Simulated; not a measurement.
# F8Ag2Na2, r2SCAN: a self-consistent calculation at fixed positions

Program: an electronic-structure code (development build), plane waves with its own PAW datasets. The cell is disordered. It was generated, and needn't be a real material.

## Input

Lengths are in Å, energies in eV and positions fractional. Keys for the starting density, mixing and convergence are left out.

```yaml
crystal:
  lattice:
    - [7.156674, 0.038095, -0.992218]
    - [1.332156, 5.486714, -0.106921]
    - [-0.275844, -0.74297, 4.218867]
  atoms:
    - { symbol: F, position: [0.490119, 0.776105, 0.036246] }
    - { symbol: F, position: [0.516502, 0.449994, 0.003898] }
    - { symbol: F, position: [0.867712, 0.971608, 0.430216] }
    - { symbol: F, position: [0.498237, 0.121258, 0.604869] }
    - { symbol: F, position: [0.33941, 0.957363, 0.316439] }
    - { symbol: F, position: [0.623991, 0.969498, 0.93597] }
    - { symbol: F, position: [0.640803, 0.618234, 0.346956] }
    - { symbol: F, position: [0.703267, 0.250633, 0.800454] }
    - { symbol: Ag, position: [0.934784, 0.322219, 0.275918] }
    - { symbol: Ag, position: [0.213922, 0.096541, 0.81058] }
    - { symbol: Na, position: [0.321841, 0.542562, 0.463362] }
    - { symbol: Na, position: [0.966874, 0.729316, 0.895462] }
kpoints:
  mp_grid: { grid: [3, 4, 4], shift: [0.0, 0.0, 0.0] }
magnetization:
  spin_polarized: false
scf:
  occupations: { method: tetrahedron }
  lower_state_search: "off"
hamiltonian:
  pseudopotentials: { kind: paw }
  xc: r2scan
basis:
  ecutwfc: 500
```

## Result

- Free energy: -24641.5594 eV per cell, -2053.4633 eV per atom (its zero depends on the PAW datasets)
- Valence electrons: 112
- k-points at the start of the run: 26
- Spin: not polarised

Electrons near each atom are the smooth valence density's integral over a sphere (radii in Å: F 0.96, Ag 1.40, Na 1.40). The spheres may overlap, only waves up to 11 Å⁻¹ are summed, and the values aren't ionic charges.

| Atom | Electrons |
|---|---|
| F 1 | 6.56 |
| F 2 | 6.58 |
| F 3 | 6.61 |
| F 4 | 6.54 |
| F 5 | 6.62 |
| F 6 | 6.52 |
| F 7 | 6.60 |
| F 8 | 6.55 |
| Ag 9 | 17.80 |
| Ag 10 | 17.82 |
| Na 11 | 8.18 |
| Na 12 | 8.17 |

Long-wave Fourier components of the smooth valence density, as the integral over the cell of the density times exp(-iG·r), in electrons:

| h k l | d, Å | Re | Im |
|---|---|---|---|
| 1 0 0 | 6.923 | -5.75 | 0.37 |
| 0 1 0 | 5.408 | 11.7 | -12.4 |
| 1 1 0 | 4.775 | -1.16 | -20.0 |
| 0 0 1 | 4.151 | 4.67 | -1.00 |
| 1 -1 0 | 3.885 | -0.87 | 0.84 |
| 1 0 -1 | 3.839 | -14.4 | 8.78 |
| 1 1 -1 | 3.617 | 14.3 | -0.04 |
| 0 1 -1 | 3.585 | -1.57 | -13.3 |
| 2 0 0 | 3.461 | 7.23 | 8.43 |
| 1 0 1 | 3.334 | 5.91 | -3.22 |
| 2 1 0 | 3.240 | -13.3 | 2.47 |
| 0 1 1 | 3.062 | 7.85 | 21.4 |
| 2 1 -1 | 2.926 | -9.78 | 26.6 |
| 2 0 -1 | 2.894 | -10.7 | -3.31 |

This state isn't known to be the ground state.
